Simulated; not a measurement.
# Eu2Pt4, r2SCAN: a self-consistent calculation at fixed positions

Program: an electronic-structure code (development build), plane waves with its own PAW datasets. The cell is strained, with displaced atoms. It was generated, and needn't be a real material.

## Input

Lengths are in Å, energies in eV and positions fractional. Keys for the starting density, mixing and convergence are left out.

```yaml
crystal:
  lattice:
    - [0.082208, 4.014355, 3.963355]
    - [3.728463, 0.173574, 3.87199]
    - [3.844476, 4.039002, 0.057561]
  atoms:
    - { symbol: Eu, position: [0.016637, 0.96537, 0.019195] }
    - { symbol: Eu, position: [0.243244, 0.274062, 0.229777] }
    - { symbol: Pt, position: [0.633687, 0.663561, 0.561459] }
    - { symbol: Pt, position: [0.145851, 0.620883, 0.600251] }
    - { symbol: Pt, position: [0.680743, 0.591164, 0.086191] }
    - { symbol: Pt, position: [0.655062, 0.079131, 0.618181] }
kpoints:
  mp_grid: { grid: [4, 4, 4], shift: [0.0, 0.0, 0.0] }
magnetization:
  spin_polarized: false
scf:
  occupations: { method: fermi_dirac, width: 0.0338 }
  lower_state_search: standard
hamiltonian:
  pseudopotentials: { kind: paw }
  xc: r2scan
basis:
  ecutwfc: 500
```

## Result

- Free energy: -67698.4081 eV per cell, -11283.0680 eV per atom (its zero depends on the PAW datasets)
- Energy extrapolated to zero smearing: -67698.3864 eV per cell
- Valence electrons: 106
- k-points at the start of the run: 36
- Spin: not polarised

Electrons near each atom are the smooth valence density's integral over a sphere (radii in Å: Eu 1.40, Pt 1.40). The spheres may overlap, only waves up to 11 Å⁻¹ are summed, and the values aren't ionic charges.

| Atom | Electrons |
|---|---|
| Eu 1 | 14.83 |
| Eu 2 | 14.79 |
| Pt 3 | 17.16 |
| Pt 4 | 17.18 |
| Pt 5 | 17.16 |
| Pt 6 | 17.24 |

Long-wave Fourier components of the smooth valence density, as its integral over the cell times exp(-iG·r), in electrons:

| h k l | d, Å | Re | Im |
|---|---|---|---|
| 1 1 1 | 4.569 | -5.65 | -9.51 |
| 0 0 1 | 4.486 | -8.84 | 1.90 |
| 1 0 0 | 4.441 | -1.69 | 10.0 |
| 0 1 0 | 4.306 | -6.61 | 12.9 |
| 1 0 1 | 3.934 | 3.58 | -3.80 |
| 1 1 0 | 3.887 | -5.62 | 3.17 |
| 0 1 1 | 3.741 | -5.59 | -0.27 |
| 2 1 1 | 2.819 | 17.6 | -3.07 |
| 1 1 2 | 2.784 | 19.1 | -4.31 |
| 0 1 -1 | 2.713 | 14.7 | -8.76 |
| 1 0 -1 | 2.709 | 18.1 | 1.18 |
| 1 2 1 | 2.682 | 17.2 | 1.76 |
| 1 -1 0 | 2.643 | 15.7 | 1.52 |
| 2 1 2 | 2.417 | 23.5 | -17.7 |

This state isn't known to be the ground state.
